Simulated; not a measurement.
# BaKPrF6, r2SCAN: a self-consistent calculation at fixed positions

Program: an electronic-structure code (development build), plane waves with its own PAW datasets. The cell is a crystal's, with a point defect. It was generated, and needn't be a real material.

## Input

Lengths are in Å, energies in eV and positions fractional. Keys for the starting density, mixing and convergence are left out.

```yaml
crystal:
  lattice:
    - [3.430543, 5.81699, -0.087674]
    - [-3.442182, 5.82371, -0.12545]
    - [0.021613, -0.070398, 3.753648]
  atoms:
    - { symbol: Ba, position: [0.341956, 0.333923, 0.499192] }
    - { symbol: K, position: [0.674687, 0.660497, 0.495118] }
    - { symbol: Pr, position: [0.0069, 0.00731, 0.989757] }
    - { symbol: F, position: [0.231143, 0.770497, 0.481139] }
    - { symbol: F, position: [0.767531, 0.001444, 0.498855] }
    - { symbol: F, position: [0.999226, 0.221816, 0.498216] }
    - { symbol: F, position: [0.661996, 0.341657, 0.992599] }
    - { symbol: F, position: [0.34588, 0.988848, 0.014391] }
    - { symbol: F, position: [0.002296, 0.660675, 0.98849] }
kpoints:
  mp_grid: { grid: [3, 3, 5], shift: [0.5, 0.5, 0.5] }
magnetization:
  spin_polarized: false
scf:
  occupations: { method: fermi_dirac }
  lower_state_search: standard
hamiltonian:
  pseudopotentials: { kind: paw }
  xc: r2scan
total_charge: -1
basis:
  ecutwfc: 500
```

## Result

- Free energy: -19320.5345 eV per cell, -2146.7261 eV per atom (its zero depends on the PAW datasets)
- Energy extrapolated to zero smearing: -19320.3295 eV per cell
- Valence electrons: 75
- k-points at the start of the run: 23
- Spin: not polarised

Electrons near each atom are the smooth valence density's integral over a sphere (radii in Å: Ba 1.40, K 1.40, Pr 1.40, F 0.96). The spheres may overlap, only waves up to 11 Å⁻¹ are summed, and the values aren't ionic charges.

| Atom | Electrons |
|---|---|
| Ba 1 | 7.44 |
| K 2 | 7.85 |
| Pr 3 | 10.59 |
| F 4 | 6.77 |
| F 5 | 6.77 |
| F 6 | 6.79 |
| F 7 | 6.75 |
| F 8 | 6.76 |
| F 9 | 6.74 |

Long-wave Fourier components of the smooth valence density, as its integral over the cell times exp(-iG·r), in electrons:

| h k l | d, Å | Re | Im |
|---|---|---|---|
| 0 1 0 | 5.921 | 10.6 | 0.03 |
| 1 0 0 | 5.913 | 10.3 | 0.18 |
| 1 1 0 | 5.817 | 11.4 | -0.93 |
| 0 0 1 | 3.752 | -3.27 | -0.39 |
| 1 -1 0 | 3.436 | 3.20 | -5.39 |
| 1 2 0 | 3.380 | 3.95 | -6.81 |
| 2 1 0 | 3.375 | 3.95 | 3.52 |
| 0 1 -1 | 3.211 | 2.33 | -0.58 |
| 1 1 -1 | 3.207 | 3.95 | 0.43 |
| 1 0 -1 | 3.181 | 4.20 | -2.81 |
| 1 0 1 | 3.155 | 1.86 | -0.98 |
| 0 1 1 | 3.129 | 3.42 | -1.69 |
| 1 1 1 | 3.101 | 1.83 | 0.72 |
| 0 2 0 | 2.961 | -2.47 | -1.74 |

This state isn't known to be the ground state.
